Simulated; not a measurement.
# MnAu2, a composed functional: a self-consistent calculation at fixed positions

Program: an electronic-structure code (development build), plane waves with its own PAW datasets. The cell matches entry 2310083 of the Crystallography Open Database, at 1.020 times its volume per atom.

## Input

Lengths are in Å, energies in eV and positions fractional. Keys for the starting density, mixing and convergence are left out.

```yaml
crystal:
  lattice:
    - [0.0, 3.384971, 0.0]
    - [3.384971, 0.0, 0.0]
    - [1.692486, 1.692486, -4.324067]
  atoms:
    - { symbol: Mn, position: [0.0, 0.0, 0.0] }
    - { symbol: Au, position: [0.35, 0.35, 0.3] }
    - { symbol: Au, position: [0.65, 0.65, 0.7] }
kpoints:
  mp_grid: { grid: [4, 4, 3], shift: [0, 0, 0] }
magnetization:
  spin_polarized: false
scf:
  occupations: { method: methfessel_paxton, width: 0.0715 }
hamiltonian:
  pseudopotentials: { kind: paw }
  xc: { preset: r2scan0, exx: 0.301 }
basis:
  ecutwfc: 500
```

## Result

The hybrid ran on the mesh above. Its free energy and density were then corrected to a 6×6×4 mesh, by adding the change that an r2SCAN run showed between the two meshes.

- Free energy: -30218.0459 eV per cell, -10072.6820 eV per atom (its zero depends on the PAW datasets)
- Valence electrons: 53
- k-points at the start of the run: 17
- Spin: not polarised

Electrons near each atom are the smooth valence density's integral over a sphere (radii in Å: Mn 1.40, Au 1.40). The spheres may overlap, only waves up to 11 Å⁻¹ are summed, and the values aren't ionic charges.

| Atom | Electrons |
|---|---|
| Mn 1 | 14.27 |
| Au 2 | 17.99 |
| Au 3 | 17.99 |

Long-wave Fourier components of the smooth valence density, as its integral over the cell times exp(-iG·r), in electrons:

| h k l | d, Å | Re | Im |
|---|---|---|---|
| 0 0 1 | 4.324 | 3.21 | 0.00 |
| 0 1 1 | 3.152 | -3.74 | 0.00 |
| 1 0 1 | 3.152 | -3.74 | 0.00 |
| 0 1 0 | 3.152 | -3.74 | 0.00 |
| 1 0 0 | 3.152 | -3.74 | 0.00 |
| 1 1 1 | 2.393 | 27.2 | 0.00 |
| 1 -1 0 | 2.393 | 27.2 | 0.00 |
| 0 1 2 | 2.195 | 23.8 | 0.00 |
| 1 0 2 | 2.195 | 23.8 | 0.00 |
| 0 1 -1 | 2.195 | 23.8 | 0.00 |
| 1 0 -1 | 2.195 | 23.8 | 0.00 |
| 0 0 2 | 2.162 | -4.87 | 0.00 |
| 1 1 0 | 2.094 | 3.14 | 0.00 |
| 1 1 2 | 2.094 | 3.14 | 0.00 |

This state isn't known to be the ground state.
